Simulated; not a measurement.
# Ca2W2O8, PBE: a self-consistent calculation at fixed positions

Program: an electronic-structure code (development build), plane waves with its own PAW datasets. The cell is disordered. It was generated, and needn't be a real material.

## Input

Lengths are in Å, energies in eV and positions fractional. Keys for the starting density, mixing and convergence are left out.

```yaml
crystal:
  lattice:
    - [5.512314, -0.272866, -0.421994]
    - [-0.177274, 5.610235, -0.928491]
    - [-0.604717, -0.543529, 5.525186]
  atoms:
    - { symbol: Ca, position: [0.510209, 0.445612, 0.50889] }
    - { symbol: Ca, position: [0.838708, 0.925765, 0.479961] }
    - { symbol: W, position: [0.09296, 0.13381, 0.057978] }
    - { symbol: W, position: [0.376278, 0.673612, 0.043597] }
    - { symbol: O, position: [0.937937, 0.351829, 0.446365] }
    - { symbol: O, position: [0.128177, 0.631422, 0.624929] }
    - { symbol: O, position: [0.18651, 0.300206, 0.720298] }
    - { symbol: O, position: [0.038441, 0.558719, 0.278955] }
    - { symbol: O, position: [0.281347, 0.940759, 0.422032] }
    - { symbol: O, position: [0.622404, 0.290812, 0.895453] }
    - { symbol: O, position: [0.667614, 0.942613, 0.926324] }
    - { symbol: O, position: [0.371005, 0.047408, 0.761471] }
kpoints:
  mp_grid: { grid: [4, 4, 4], shift: [0.5, 0.0, 0.5] }
magnetization:
  spin_polarized: false
scf:
  occupations: { method: fermi_dirac }
  lower_state_search: "off"
hamiltonian:
  pseudopotentials: { kind: paw }
  xc: pbe
basis:
  ecutwfc: 420
```

## Result

- Free energy: -28918.1361 eV per cell, -2409.8447 eV per atom (its zero depends on the PAW datasets)
- Energy extrapolated to zero smearing: -28917.9565 eV per cell
- Valence electrons: 96
- k-points at the start of the run: 32
- Spin: not polarised

Electrons near each atom are the smooth valence density's integral over a sphere (radii in Å: Ca 1.40, W 1.40, O 0.95). The spheres may overlap, only waves up to 11 Å⁻¹ are summed, and the values aren't ionic charges.

| Atom | Electrons |
|---|---|
| Ca 1 | 8.45 |
| Ca 2 | 8.43 |
| W 3 | 11.80 |
| W 4 | 11.83 |
| O 5 | 5.45 |
| O 6 | 5.41 |
| O 7 | 5.42 |
| O 8 | 5.40 |
| O 9 | 5.42 |
| O 10 | 5.37 |
| O 11 | 5.41 |
| O 12 | 5.33 |

Long-wave Fourier components of the smooth valence density, as its integral over the cell times exp(-iG·r), in electrons:

| h k l | d, Å | Re | Im |
|---|---|---|---|
| 0 1 0 | 5.464 | 2.12 | -4.02 |
| 1 0 0 | 5.408 | 2.45 | -15.6 |
| 0 0 1 | 5.289 | -0.85 | 3.12 |
| 0 1 -1 | 4.451 | 0.55 | -4.87 |
| 1 0 -1 | 4.235 | -9.28 | 5.24 |
| 1 -1 0 | 4.093 | -0.13 | 9.18 |
| 1 1 0 | 3.635 | 3.97 | -2.03 |
| 1 1 -1 | 3.569 | 11.3 | -2.95 |
| 1 0 1 | 3.448 | -7.29 | -12.7 |
| 0 1 1 | 3.371 | 13.8 | 1.83 |
| 1 -1 1 | 3.318 | 4.25 | 10.7 |
| 1 -1 -1 | 3.162 | -2.04 | 8.50 |
| 0 2 -1 | 2.750 | -9.02 | -14.0 |
| 0 2 0 | 2.732 | 6.57 | 0.71 |

This state isn't known to be the ground state.
